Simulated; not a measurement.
# AuTb2Si4Al6, r2SCAN: a self-consistent calculation at fixed positions

Program: an electronic-structure code (development build), plane waves with its own PAW datasets. The cell is strained, with displaced atoms. It was generated, and needn't be a real material.

## Input

Lengths are in Å, energies in eV and positions fractional. Keys for the starting density, mixing and convergence are left out.

```yaml
crystal:
  lattice:
    - [2.097271, 3.611405, 0.031559]
    - [-2.132334, 3.631649, 0.044801]
    - [-0.041547, -2.237129, 16.495826]
  atoms:
    - { symbol: Au, position: [0.016622, 0.957836, 0.00058] }
    - { symbol: Tb, position: [0.421474, 0.427291, 0.309941] }
    - { symbol: Tb, position: [0.520128, 0.593578, 0.70229] }
    - { symbol: Si, position: [0.131993, 0.171933, 0.399296] }
    - { symbol: Si, position: [0.878847, 0.841695, 0.596444] }
    - { symbol: Al, position: [0.674973, 0.707755, 0.05305] }
    - { symbol: Al, position: [0.30201, 0.346782, 0.954112] }
    - { symbol: Al, position: [0.77592, 0.791341, 0.438995] }
    - { symbol: Al, position: [0.172709, 0.220808, 0.55859] }
    - { symbol: Si, position: [0.756481, 0.716452, 0.195028] }
    - { symbol: Si, position: [0.264502, 0.256668, 0.79557] }
    - { symbol: Al, position: [0.108225, 0.020315, 0.152912] }
    - { symbol: Al, position: [0.920712, 0.950699, 0.844957] }
kpoints:
  mp_grid: { grid: [5, 5, 1], shift: [0.0, 0.0, 0.5] }
magnetization:
  spin_polarized: false
scf:
  occupations: { method: fermi_dirac, width: 0.0276 }
  lower_state_search: standard
hamiltonian:
  pseudopotentials: { kind: paw }
  xc: r2scan
basis:
  ecutwfc: 500
```

## Result

- Free energy: -38868.9888 eV per cell, -2989.9222 eV per atom (its zero depends on the PAW datasets)
- Energy extrapolated to zero smearing: -38868.9712 eV per cell
- Valence electrons: 91
- k-points at the start of the run: 13
- Spin: not polarised

Electrons near each atom are the smooth valence density's integral over a sphere (radii in Å: Au 1.40, Tb 1.40, Si 1.40, Al 1.40). The spheres may overlap, only waves up to 11 Å⁻¹ are summed, and the values aren't ionic charges.

| Atom | Electrons |
|---|---|
| Au 1 | 18.38 |
| Tb 2 | 16.88 |
| Tb 3 | 16.87 |
| Si 4 | 3.65 |
| Si 5 | 3.54 |
| Al 6 | 2.43 |
| Al 7 | 2.32 |
| Al 8 | 2.21 |
| Al 9 | 2.15 |
| Si 10 | 3.57 |
| Si 11 | 3.53 |
| Al 12 | 2.22 |
| Al 13 | 2.15 |

Long-wave Fourier components of the smooth valence density, as its integral over the cell times exp(-iG·r), in electrons:

| h k l | d, Å | Re | Im |
|---|---|---|---|
| 0 0 1 | 16.518 | 5.81 | 0.25 |
| 0 0 2 | 8.259 | -7.00 | 1.55 |
| 0 0 3 | 5.506 | 37.3 | -3.91 |
| 0 0 4 | 4.130 | 17.7 | -1.30 |
| 0 1 0 | 3.662 | -6.96 | 5.35 |
| 1 0 0 | 3.629 | -7.47 | -6.22 |
| 0 1 -1 | 3.619 | 29.0 | 3.24 |
| 1 1 -1 | 3.606 | -6.29 | -1.67 |
| 1 0 -1 | 3.596 | 24.3 | 2.05 |
| 1 1 0 | 3.594 | 24.9 | 4.19 |
| 0 1 1 | 3.532 | 8.82 | 4.55 |
| 1 0 1 | 3.495 | 13.7 | -1.34 |
| 1 1 -2 | 3.456 | 11.1 | 2.08 |
| 1 1 1 | 3.424 | 22.2 | 3.38 |

This state isn't known to be the ground state.
